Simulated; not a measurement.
# Pt4F15, LDA: a self-consistent calculation at fixed positions

Program: an electronic-structure code (development build), plane waves with its own PAW datasets. The cell is a crystal's, with a point defect. It was generated, and needn't be a real material.

## Input

Lengths are in Å, energies in eV and positions fractional. Keys for the starting density, mixing and convergence are left out.

```yaml
crystal:
  lattice:
    - [-4.754007, 4.728883, 5.832729]
    - [-0.068305, -4.763587, 2.887228]
    - [4.87372, 0.100208, 2.935422]
  atoms:
    - { symbol: Pt, position: [0.013596, 0.989762, 0.980928] }
    - { symbol: Pt, position: [0.523447, 0.513201, 0.491143] }
    - { symbol: Pt, position: [0.135235, 0.641527, 0.628681] }
    - { symbol: Pt, position: [0.632595, 0.103032, 0.14355] }
    - { symbol: F, position: [0.468562, 0.207514, 0.800848] }
    - { symbol: F, position: [0.995039, 0.704093, 0.300287] }
    - { symbol: F, position: [0.009704, 0.255974, 0.683812] }
    - { symbol: F, position: [0.508932, 0.761827, 0.19598] }
    - { symbol: F, position: [0.252737, 0.478394, 0.450093] }
    - { symbol: F, position: [0.772689, 0.999488, 0.93103] }
    - { symbol: F, position: [0.476636, 0.244885, 0.299303] }
    - { symbol: F, position: [0.970116, 0.753753, 0.789088] }
    - { symbol: F, position: [0.211405, 0.945078, 0.54984] }
    - { symbol: F, position: [0.729134, 0.448921, 0.050453] }
    - { symbol: F, position: [0.246315, 0.496569, 0.930203] }
    - { symbol: F, position: [0.7361, 0.02012, 0.412935] }
    - { symbol: F, position: [0.508823, 0.724849, 0.688188] }
    - { symbol: F, position: [0.208419, 0.990878, 0.008959] }
    - { symbol: F, position: [0.695766, 0.484195, 0.531544] }
kpoints:
  mp_grid: { grid: [2, 4, 3], shift: [0.5, 0.0, 0.0] }
magnetization:
  spin_polarized: false
scf:
  occupations: { method: fermi_dirac }
  lower_state_search: "off"
hamiltonian:
  pseudopotentials: { kind: paw }
  xc: lda
basis:
  ecutwfc: 420
```

## Result

- Free energy: -60858.7070 eV per cell, -3203.0898 eV per atom (its zero depends on the PAW datasets)
- Energy extrapolated to zero smearing: -60858.6148 eV per cell
- Valence electrons: 177
- k-points at the start of the run: 12
- Spin: not polarised

Electrons near each atom are the smooth valence density's integral over a sphere (radii in Å: Pt 1.40, F 0.96). The spheres may overlap, only waves up to 11 Å⁻¹ are summed, and the values aren't ionic charges.

| Atom | Electrons |
|---|---|
| Pt 1 | 17.64 |
| Pt 2 | 18.64 |
| Pt 3 | 17.60 |
| Pt 4 | 17.60 |
| F 5 | 6.55 |
| F 6 | 6.61 |
| F 7 | 6.64 |
| F 8 | 6.69 |
| F 9 | 6.63 |
| F 10 | 6.63 |
| F 11 | 6.64 |
| F 12 | 6.72 |
| F 13 | 6.80 |
| F 14 | 6.59 |
| F 15 | 6.62 |
| F 16 | 6.86 |
| F 17 | 6.68 |
| F 18 | 6.81 |
| F 19 | 7.16 |

Long-wave Fourier components of the smooth valence density, as its integral over the cell times exp(-iG·r), in electrons:

| h k l | d, Å | Re | Im |
|---|---|---|---|
| 1 0 0 | 8.801 | -6.13 | 0.16 |
| 0 0 1 | 5.500 | -4.09 | 7.09 |
| 0 1 0 | 5.386 | 1.93 | 9.07 |
| 1 0 -1 | 4.859 | -3.81 | -12.2 |
| 1 -1 0 | 4.778 | 2.92 | -6.86 |
| 1 0 1 | 4.492 | 34.5 | 33.8 |
| 1 1 0 | 4.430 | 31.2 | 31.2 |
| 2 0 0 | 4.401 | 19.2 | -39.4 |
| 0 1 1 | 4.393 | 32.2 | -22.2 |
| 1 -1 -1 | 4.168 | 3.28 | -7.34 |
| 1 1 1 | 3.729 | 4.40 | 7.46 |
| 2 0 -1 | 3.592 | -1.00 | 2.03 |
| 2 -1 0 | 3.559 | -4.48 | -8.58 |
| 0 1 -1 | 3.466 | 46.4 | -2.18 |

This state isn't known to be the ground state.
